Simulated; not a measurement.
# PdSb, r2SCAN: a self-consistent calculation at fixed positions

Program: an electronic-structure code (development build), plane waves with its own PAW datasets. The cell is a known structure type with other elements put in, then strained and with its atoms displaced. It was generated, and needn't be a real material.

## Input

Lengths are in Å, energies in eV and positions fractional. Keys for the starting density, mixing and convergence are left out.

```yaml
crystal:
  lattice:
    - [-0.008149, 3.080398, 3.07895]
    - [3.074633, -0.009786, 3.080587]
    - [3.086547, 3.093949, -0.0217]
  atoms:
    - { symbol: Pd, position: [0.74024, 0.760329, 0.742756] }
    - { symbol: Sb, position: [0.042977, 0.99619, 0.027655] }
kpoints:
  mp_grid: { grid: [5, 5, 5], shift: [0.5, 0.5, 0.5] }
magnetization:
  spin_polarized: false
scf:
  occupations: { method: fermi_dirac, width: 0.0826 }
  lower_state_search: "off"
hamiltonian:
  pseudopotentials: { kind: paw }
  xc: r2scan
basis:
  ecutwfc: 500
```

## Result

- Free energy: -13484.5843 eV per cell, -6742.2922 eV per atom (its zero depends on the PAW datasets)
- Energy extrapolated to zero smearing: -13484.5600 eV per cell
- Valence electrons: 33
- k-points at the start of the run: 63
- Spin: not polarised

Electrons near each atom are the smooth valence density's integral over a sphere (radii in Å: Pd 1.40, Sb 1.40). The spheres may overlap, only waves up to 11 Å⁻¹ are summed, and the values aren't ionic charges.

| Atom | Electrons |
|---|---|
| Pd 1 | 17.30 |
| Sb 2 | 13.07 |

Long-wave Fourier components of the smooth valence density, as its integral over the cell times exp(-iG·r), in electrons:

| h k l | d, Å | Re | Im |
|---|---|---|---|
| 0 0 1 | 3.585 | 9.27 | 11.4 |
| 0 1 0 | 3.567 | 10.9 | 13.3 |
| 1 0 0 | 3.564 | 8.80 | 10.4 |
| 1 1 1 | 3.552 | 9.67 | -17.1 |
| 1 0 1 | 3.092 | -3.68 | -5.17 |
| 1 1 0 | 3.091 | -3.14 | -2.17 |
| 0 1 1 | 3.085 | -2.96 | -1.11 |
| 0 1 -1 | 2.194 | 14.8 | 0.35 |
| 1 0 -1 | 2.190 | 14.9 | -0.48 |
| 1 1 2 | 2.185 | 13.8 | -2.92 |
| 1 -1 0 | 2.183 | 14.5 | -0.82 |
| 2 1 1 | 2.178 | 13.3 | -3.27 |
| 1 2 1 | 2.176 | 14.4 | -2.71 |
| 1 1 -1 | 1.871 | 5.64 | 6.24 |

This state isn't known to be the ground state.
